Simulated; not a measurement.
# Dy2Au2, PBE: a self-consistent calculation at fixed positions

Program: an electronic-structure code (development build), plane waves with its own PAW datasets. The cell is strained, with displaced atoms. It was generated, and needn't be a real material.

## Input

Lengths are in Å, energies in eV and positions fractional. Keys for the starting density, mixing and convergence are left out.

```yaml
crystal:
  lattice:
    - [3.603943, 0.058653, -3.651038]
    - [0.027452, 3.639434, -0.031201]
    - [3.639597, -0.003749, 3.686692]
  atoms:
    - { symbol: Dy, position: [0.028902, 0.538559, 0.495178] }
    - { symbol: Dy, position: [0.536244, 0.49824, 0.045577] }
    - { symbol: Au, position: [0.941568, 0.976599, 0.028158] }
    - { symbol: Au, position: [0.500859, 0.983022, 0.520405] }
kpoints:
  mp_grid: { grid: [4, 5, 4], shift: [0.5, 0.5, 0.5] }
magnetization:
  spin_polarized: false
scf:
  occupations: { method: fermi_dirac }
  lower_state_search: "off"
hamiltonian:
  pseudopotentials: { kind: paw }
  xc: pbe
basis:
  ecutwfc: 420
```

## Result

- Free energy: -47505.3179 eV per cell, -11876.3295 eV per atom (its zero depends on the PAW datasets)
- Energy extrapolated to zero smearing: -47504.5362 eV per cell
- Valence electrons: 78
- k-points at the start of the run: 40
- Spin: not polarised

Electrons near each atom are the smooth valence density's integral over a sphere (radii in Å: Dy 1.40, Au 1.40). The spheres may overlap, only waves up to 11 Å⁻¹ are summed, and the values aren't ionic charges.

| Atom | Electrons |
|---|---|
| Dy 1 | 17.90 |
| Dy 2 | 17.96 |
| Au 3 | 17.91 |
| Au 4 | 17.87 |

Long-wave Fourier components of the smooth valence density, as its integral over the cell times exp(-iG·r), in electrons:

| h k l | d, Å | Re | Im |
|---|---|---|---|
| 0 0 1 | 5.180 | -0.79 | -6.01 |
| 1 0 0 | 5.129 | -0.92 | 6.60 |
| 1 0 -1 | 3.668 | -3.14 | 11.0 |
| 0 1 0 | 3.639 | -1.19 | 6.75 |
| 1 0 1 | 3.621 | 0.24 | 9.97 |
| 1 1 0 | 3.000 | -0.65 | 7.05 |
| 0 1 -1 | 2.979 | -0.20 | -6.10 |
| 0 1 1 | 2.976 | 0.19 | 0.65 |
| 1 -1 0 | 2.936 | -0.54 | 0.05 |
| 1 1 -1 | 2.606 | 39.3 | 4.59 |
| 0 0 2 | 2.590 | 40.0 | -11.5 |
| 1 1 1 | 2.587 | 39.9 | -6.71 |
| 2 0 0 | 2.564 | 37.9 | -2.34 |
| 1 -1 -1 | 2.561 | 41.6 | 4.89 |

This state isn't known to be the ground state.
